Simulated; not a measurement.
# Fe2C2O6, r2SCAN: a self-consistent calculation at fixed positions

Program: an electronic-structure code (development build), plane waves with its own PAW datasets. The cell matches entry 9015606 of the Crystallography Open Database, at 1.046 times its volume per atom.

## Input

Lengths are in Å, energies in eV and positions fractional. Keys for the starting density, mixing and convergence are left out.

```yaml
crystal:
  lattice:
    - [2.21008993, 1.2759958, 4.25948019]
    - [-2.21008993, 1.2759958, 4.25948019]
    - [0.0, -2.55199161, 4.25948019]
  symmetry: { detect: false, time_reversal: true }
  atoms:
    - { symbol: Fe, position: [0.0, 0.0, 0.0], spin: 4.0 }
    - { symbol: Fe, position: [0.5, 0.5, 0.5], spin: 4.0 }
    - { symbol: C, position: [0.25, 0.25, 0.25] }
    - { symbol: C, position: [0.75, 0.75, 0.75] }
    - { symbol: O, position: [0.539, 0.961, 0.25] }
    - { symbol: O, position: [0.25, 0.539, 0.961] }
    - { symbol: O, position: [0.961, 0.25, 0.539] }
    - { symbol: O, position: [0.461, 0.039, 0.75] }
    - { symbol: O, position: [0.75, 0.461, 0.039] }
    - { symbol: O, position: [0.039, 0.75, 0.461] }
kpoints:
  mp_grid: { grid: [5, 5, 5], shift: [0.0, 0.0, 0.0] }
magnetization:
  spin_polarized: true
scf:
  occupations: { method: fermi_dirac }
  lower_state_search: standard
hamiltonian:
  pseudopotentials: { kind: paw }
  xc: r2scan
basis:
  ecutwfc: 500
```

## Result

- Free energy: -12882.3479 eV per cell, -1288.2348 eV per atom (its zero depends on the PAW datasets)
- Energy extrapolated to zero smearing: -12882.3477 eV per cell
- Valence electrons: 76
- k-points at the start of the run: 63
- Spin: collinear
- Total spin moment of the cell: about 0.0 μB

Electrons near each atom are the smooth valence density's integral over a sphere (radii in Å: Fe 1.40, C 1.06, O 0.95). The spheres may overlap, only waves up to 11 Å⁻¹ are summed, and the values aren't ionic charges. The spin moments are the program's own, from other spheres that don't overlap.

| Atom | Electrons | Spin moment, μB |
|---|---|---|
| Fe 1 | 17.13 | 0.02 |
| Fe 2 | 17.13 | -0.02 |
| C 3 | 6.09 | 0.00 |
| C 4 | 6.09 | 0.00 |
| O 5 | 6.12 | 0.00 |
| O 6 | 6.12 | 0.00 |
| O 7 | 6.12 | 0.00 |
| O 8 | 6.12 | 0.00 |
| O 9 | 6.12 | 0.00 |
| O 10 | 6.12 | 0.00 |

Long-wave Fourier components of the smooth valence density, as its integral over the cell times exp(-iG·r), in electrons:

| h k l | d, Å | Re | Im |
|---|---|---|---|
| 0 1 1 | 3.284 | 14.7 | 0.00 |
| 1 0 1 | 3.284 | 14.7 | 0.00 |
| 1 1 0 | 3.284 | 14.7 | 0.00 |
| 1 2 1 | 2.453 | 27.2 | 0.00 |
| 2 1 1 | 2.453 | 27.2 | 0.00 |
| 1 1 2 | 2.453 | 27.2 | 0.00 |
| 1 -1 0 | 2.210 | 11.7 | 0.00 |
| 0 1 -1 | 2.210 | 11.7 | 0.00 |
| 1 0 -1 | 2.210 | 11.7 | 0.00 |
| 2 2 2 | 2.130 | -4.32 | 0.00 |
| 0 2 1 | 1.962 | 14.3 | 0.00 |
| 2 0 1 | 1.962 | -14.3 | 0.00 |
| 0 1 2 | 1.962 | -14.3 | 0.00 |
| 1 0 2 | 1.962 | 14.3 | 0.00 |

This state isn't known to be the ground state.
